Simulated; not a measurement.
# Au8Na16, a composed functional: a self-consistent calculation at fixed positions

Program: an electronic-structure code (development build), plane waves with its own PAW datasets. The cell is strained, with displaced atoms. It was generated, and needn't be a real material.

## Input

Lengths are in Å, energies in eV and positions fractional. Keys for the starting density, mixing and convergence are left out.

```yaml
crystal:
  lattice:
    - [3.766935, 3.708341, 8.384176]
    - [7.53822, -7.505154, 5.627114]
    - [3.746827, 3.740348, -2.800052]
  atoms:
    - { symbol: Au, position: [0.094997, 0.026807, 0.890298] }
    - { symbol: Au, position: [0.157513, 0.47818, 0.83201] }
    - { symbol: Au, position: [0.660063, 0.02198, 0.37447] }
    - { symbol: Au, position: [0.600119, 0.50828, 0.365877] }
    - { symbol: Au, position: [0.375492, 0.017045, 0.635275] }
    - { symbol: Au, position: [0.381113, 0.483572, 0.589904] }
    - { symbol: Au, position: [0.873189, 0.984883, 0.17704] }
    - { symbol: Au, position: [0.904859, 0.488489, 0.156537] }
    - { symbol: Na, position: [0.33531, 0.240736, 0.439361] }
    - { symbol: Na, position: [0.329619, 0.758066, 0.50573] }
    - { symbol: Na, position: [0.834214, 0.263176, 0.978301] }
    - { symbol: Na, position: [0.864006, 0.741508, 0.991299] }
    - { symbol: Na, position: [0.094725, 0.082851, 0.411717] }
    - { symbol: Na, position: [0.090282, 0.572086, 0.420906] }
    - { symbol: Na, position: [0.596283, 0.065966, 0.90598] }
    - { symbol: Na, position: [0.557888, 0.564061, 0.949746] }
    - { symbol: Na, position: [0.154796, 0.258369, 0.022227] }
    - { symbol: Na, position: [0.193578, 0.737334, 0.043315] }
    - { symbol: Na, position: [0.699926, 0.26803, 0.445576] }
    - { symbol: Na, position: [0.671181, 0.760236, 0.507974] }
    - { symbol: Na, position: [0.409765, 0.423862, 0.088347] }
    - { symbol: Na, position: [0.448371, 0.898323, 0.108233] }
    - { symbol: Na, position: [0.933506, 0.412375, 0.566022] }
    - { symbol: Na, position: [0.933382, 0.903732, 0.602678] }
kpoints:
  mp_grid: { grid: [2, 2, 3], shift: [0.0, 0.0, 0.5] }
magnetization:
  spin_polarized: false
scf:
  occupations: { method: fermi_dirac }
  lower_state_search: "off"
hamiltonian:
  pseudopotentials: { kind: paw }
  xc: { exchange: r2scan, correlation: pbesol }
basis:
  ecutwfc: 500
```

## Result

- Free energy: -129268.3645 eV per cell, -5386.1819 eV per atom (its zero depends on the PAW datasets)
- Energy extrapolated to zero smearing: -129268.2385 eV per cell
- Valence electrons: 296
- k-points at the start of the run: 8
- Spin: not polarised

Electrons near each atom are the smooth valence density's integral over a sphere (radii in Å: Au 1.40, Na 1.40). The spheres may overlap, only waves up to 11 Å⁻¹ are summed, and the values aren't ionic charges.

| Atom | Electrons |
|---|---|
| Au 1 | 17.78 |
| Au 2 | 17.86 |
| Au 3 | 18.21 |
| Au 4 | 17.87 |
| Au 5 | 17.77 |
| Au 6 | 17.93 |
| Au 7 | 18.23 |
| Au 8 | 17.80 |
| Na 9 | 8.28 |
| Na 10 | 8.25 |
| Na 11 | 8.28 |
| Na 12 | 8.25 |
| Na 13 | 8.27 |
| Na 14 | 8.32 |
| Na 15 | 8.27 |
| Na 16 | 8.31 |
| Na 17 | 8.32 |
| Na 18 | 8.24 |
| Na 19 | 8.30 |
| Na 20 | 8.22 |
| Na 21 | 8.32 |
| Na 22 | 8.22 |
| Na 23 | 8.29 |
| Na 24 | 8.29 |

Long-wave Fourier components of the smooth valence density, as its integral over the cell times exp(-iG·r), in electrons:

| h k l | d, Å | Re | Im |
|---|---|---|---|
| 0 1 0 | 10.619 | -3.38 | -9.56 |
| 1 1 0 | 8.988 | 3.65 | 9.89 |
| 1 0 0 | 8.932 | 4.20 | -3.63 |
| 1 2 0 | 5.777 | -7.10 | 4.52 |
| 0 0 1 | 5.750 | -9.96 | -15.6 |
| 0 1 -1 | 5.747 | 0.76 | -1.63 |
| 1 -1 0 | 5.732 | 8.89 | 16.5 |
| 0 2 0 | 5.309 | 97.0 | 4.80 |
| 1 0 1 | 5.292 | 89.9 | -1.24 |
| 1 1 -1 | 4.947 | -1.32 | 2.36 |
| 2 1 0 | 4.941 | -12.1 | 3.25 |
| 1 1 1 | 4.746 | 2.01 | -13.8 |
| 1 -1 1 | 4.727 | 0.48 | 4.33 |
| 0 1 1 | 4.567 | 2.77 | 2.77 |

This state isn't known to be the ground state.
